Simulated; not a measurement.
# WSe2Li, r2SCAN: a self-consistent calculation at fixed positions

Program: an electronic-structure code (development build), plane waves with its own PAW datasets. The cell is a known structure type with other elements put in, then strained and with its atoms displaced. It was generated, and needn't be a real material.

## Input

Lengths are in Å, energies in eV and positions fractional. Keys for the starting density, mixing and convergence are left out.

```yaml
crystal:
  lattice:
    - [3.667008, 0.020866, 0.061064]
    - [-1.815434, 3.084295, -0.038913]
    - [0.102115, -0.016183, 5.894037]
  atoms:
    - { symbol: W, position: [0.064611, 0.96605, 0.98724] }
    - { symbol: Se, position: [0.276337, 0.688978, 0.244734] }
    - { symbol: Se, position: [0.743693, 0.432725, 0.713846] }
    - { symbol: Li, position: [0.99409, 0.087145, 0.481288] }
kpoints:
  mp_grid: { grid: [6, 6, 3], shift: [0.5, 0.5, 0.5] }
magnetization:
  spin_polarized: false
scf:
  occupations: { method: gaussian, width: 0.0109 }
  lower_state_search: "off"
hamiltonian:
  pseudopotentials: { kind: paw }
  xc: r2scan
basis:
  ecutwfc: 500
```

## Result

- Free energy: -21558.4168 eV per cell, -5389.6042 eV per atom (its zero depends on the PAW datasets)
- Energy extrapolated to zero smearing: -21558.4167 eV per cell
- Valence electrons: 49
- k-points at the start of the run: 54
- Spin: not polarised

Electrons near each atom are the smooth valence density's integral over a sphere (radii in Å: W 1.40, Se 1.40, Li 1.40). The spheres may overlap, only waves up to 11 Å⁻¹ are summed, and the values aren't ionic charges.

| Atom | Electrons |
|---|---|
| W 1 | 12.64 |
| Se 2 | 15.53 |
| Se 3 | 15.42 |
| Li 4 | 3.30 |

Long-wave Fourier components of the smooth valence density, as its integral over the cell times exp(-iG·r), in electrons:

| h k l | d, Å | Re | Im |
|---|---|---|---|
| 0 0 1 | 5.891 | 6.31 | 0.29 |
| 1 0 0 | 3.170 | 6.79 | -2.86 |
| 1 -1 0 | 3.138 | -5.94 | -8.06 |
| 0 1 0 | 3.095 | -5.28 | 6.45 |
| 0 0 2 | 2.946 | -11.6 | -3.94 |
| 1 0 1 | 2.823 | -15.8 | -3.93 |
| 1 -1 1 | 2.807 | 19.9 | 2.65 |
| 1 0 -1 | 2.761 | 24.3 | -6.92 |
| 0 1 -1 | 2.746 | -6.45 | 8.64 |
| 1 -1 -1 | 2.733 | -10.6 | -7.80 |
| 0 1 1 | 2.733 | 20.2 | -1.32 |
| 1 0 2 | 2.187 | 10.9 | 0.24 |
| 1 -1 2 | 2.183 | 12.1 | 3.62 |
| 0 1 -2 | 2.140 | 16.4 | -8.95 |

This state isn't known to be the ground state.
